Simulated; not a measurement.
# Sc6RhTe2, a composed functional: a self-consistent calculation at fixed positions

Program: an electronic-structure code (development build), plane waves with its own PAW datasets. The cell is a slab in vacuum. It was generated, and needn't be a real material.

## Input

Lengths are in Å, energies in eV and positions fractional. Keys for the starting density, mixing and convergence are left out.

```yaml
crystal:
  lattice:
    - [7.910935, 0.0, 0.0]
    - [0.014759, -3.876865, 0.0]
    - [0.0, 0.0, 22.43176876]
  atoms:
    - { symbol: Sc, position: [0.371319, 0.964938, 0.42127965] }
    - { symbol: Sc, position: [0.005122, 0.984396, 0.49256376] }
    - { symbol: Sc, position: [0.364066, 0.046751, 0.57142946] }
    - { symbol: Sc, position: [0.044606, 0.512196, 0.62107313] }
    - { symbol: Sc, position: [0.637147, 0.488178, 0.49211229] }
    - { symbol: Sc, position: [0.042476, 0.540069, 0.37892687] }
    - { symbol: Rh, position: [0.246774, 0.47102, 0.49497457] }
    - { symbol: Te, position: [0.752448, 0.979093, 0.60836137] }
    - { symbol: Te, position: [0.751019, 0.961175, 0.395969] }
kpoints:
  mp_grid: { grid: [3, 5, 1], shift: [0.5, 0.5, 0.0] }
magnetization:
  spin_polarized: false
scf:
  occupations: { method: fermi_dirac }
  lower_state_search: "off"
hamiltonian:
  pseudopotentials: { kind: paw }
  xc: { exchange: r2scan, correlation: pbe }
efield:
  axis: 3
  dipole_correction: true
  amplitude: -0.276
basis:
  ecutwfc: 500
```

## Result

- Free energy: -33250.0466 eV per cell, -3694.4496 eV per atom (its zero depends on the PAW datasets)
- Energy extrapolated to zero smearing: -33249.8514 eV per cell
- Valence electrons: 115
- k-points at the start of the run: 8
- Spin: not polarised

Electrons near each atom are the smooth valence density's integral over a sphere (radii in Å: Sc 1.40, Rh 1.40, Te 1.40). The spheres may overlap, only waves up to 11 Å⁻¹ are summed, and the values aren't ionic charges.

| Atom | Electrons |
|---|---|
| Sc 1 | 9.41 |
| Sc 2 | 9.47 |
| Sc 3 | 9.39 |
| Sc 4 | 9.24 |
| Sc 5 | 9.34 |
| Sc 6 | 9.32 |
| Rh 7 | 16.33 |
| Te 8 | 14.15 |
| Te 9 | 14.25 |

Long-wave Fourier components of the smooth valence density, as its integral over the cell times exp(-iG·r), in electrons:

| h k l | d, Å | Re | Im |
|---|---|---|---|
| 0 0 1 | 22.432 | -98.5 | -1.59 |
| 0 0 2 | 11.216 | 57.8 | 3.37 |
| 1 0 0 | 7.911 | 9.73 | 0.53 |
| 0 0 3 | 7.477 | -13.5 | -5.12 |
| 1 0 1 | 7.460 | -6.43 | 3.02 |
| 1 0 -1 | 7.460 | -5.41 | 2.36 |
| 1 0 2 | 6.465 | -2.19 | -10.9 |
| 1 0 -2 | 6.465 | -3.18 | -10.1 |
| 0 0 4 | 5.608 | -14.9 | 6.31 |
| 1 0 3 | 5.434 | 9.89 | 18.6 |
| 1 0 -3 | 5.434 | 9.49 | 18.4 |
| 1 0 4 | 4.575 | -11.0 | -21.4 |
| 1 0 -4 | 4.575 | -8.57 | -22.4 |
| 0 0 5 | 4.486 | 19.3 | -6.54 |

This state isn't known to be the ground state.
